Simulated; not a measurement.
# Cl2N2Zr2Rh3Ti3, r2SCAN: a self-consistent calculation at fixed positions

Program: an electronic-structure code (development build), plane waves with its own PAW datasets. The cell is a stack of two films. It was generated, and needn't be a real material.

## Input

Lengths are in Å, energies in eV and positions fractional. Keys for the starting density, mixing and convergence are left out.

```yaml
crystal:
  lattice:
    - [3.40551, -0.073633, 0.029858]
    - [0.845915, 3.887023, -0.006214]
    - [0.147093, -0.061347, 16.681266]
  atoms:
    - { symbol: Cl, position: [0.105472, 0.090565, 0.337702] }
    - { symbol: Cl, position: [0.406895, 0.40413, 0.172601] }
    - { symbol: "N", position: [0.099862, 0.073875, 0.047483] }
    - { symbol: "N", position: [0.462657, 0.418194, 0.451034] }
    - { symbol: Zr, position: [0.775447, 0.752226, 0.439044] }
    - { symbol: Zr, position: [0.771242, 0.743856, 0.076585] }
    - { symbol: Rh, position: [0.057129, 0.938932, 0.606499] }
    - { symbol: Rh, position: [0.061703, 0.356808, 0.75962] }
    - { symbol: Rh, position: [0.051373, 0.817734, 0.904694] }
    - { symbol: Ti, position: [0.55343, 0.420122, 0.608144] }
    - { symbol: Ti, position: [0.589523, 0.853719, 0.758955] }
    - { symbol: Ti, position: [0.54922, 0.284447, 0.897235] }
kpoints:
  mp_grid: { grid: [5, 5, 1], shift: [0.5, 0.5, 0.0] }
magnetization:
  spin_polarized: false
scf:
  occupations: { method: methfessel_paxton, width: 0.024 }
  lower_state_search: "off"
hamiltonian:
  pseudopotentials: { kind: paw }
  xc: r2scan
basis:
  ecutwfc: 500
```

## Result

- Free energy: -38093.9895 eV per cell, -3174.4991 eV per atom (its zero depends on the PAW datasets)
- Energy extrapolated to zero smearing: -38093.9893 eV per cell
- Valence electrons: 135
- k-points at the start of the run: 13
- Spin: not polarised

Electrons near each atom are the smooth valence density's integral over a sphere (radii in Å: Cl 1.28, N 1.02, Zr 1.40, Rh 1.40, Ti 1.40). The spheres may overlap, only waves up to 11 Å⁻¹ are summed, and the values aren't ionic charges.

| Atom | Electrons |
|---|---|
| Cl 1 | 6.27 |
| Cl 2 | 6.26 |
| N 3 | 4.79 |
| N 4 | 4.88 |
| Zr 5 | 10.19 |
| Zr 6 | 10.03 |
| Rh 7 | 16.36 |
| Rh 8 | 16.41 |
| Rh 9 | 16.39 |
| Ti 10 | 10.91 |
| Ti 11 | 11.03 |
| Ti 12 | 11.00 |

Long-wave Fourier components of the smooth valence density, as its integral over the cell times exp(-iG·r), in electrons:

| h k l | d, Å | Re | Im |
|---|---|---|---|
| 0 0 1 | 16.679 | 1.72 | 38.1 |
| 0 0 2 | 8.339 | 3.14 | 1.55 |
| 0 0 3 | 5.560 | -3.00 | -3.01 |
| 0 0 4 | 4.170 | -19.8 | -0.02 |
| 0 1 0 | 3.904 | 5.08 | 6.72 |
| 0 1 -1 | 3.807 | 0.12 | 0.18 |
| 0 1 1 | 3.796 | 3.73 | 3.99 |
| 0 1 -2 | 3.545 | 5.94 | 12.3 |
| 0 1 2 | 3.527 | 4.77 | 14.6 |
| 1 0 0 | 3.343 | 12.5 | 2.17 |
| 0 0 5 | 3.336 | 3.77 | 3.77 |
| 1 0 1 | 3.289 | 5.64 | 6.42 |
| 1 0 -1 | 3.266 | 1.51 | -8.83 |
| 0 1 -3 | 3.205 | 9.14 | -9.00 |

This state isn't known to be the ground state.
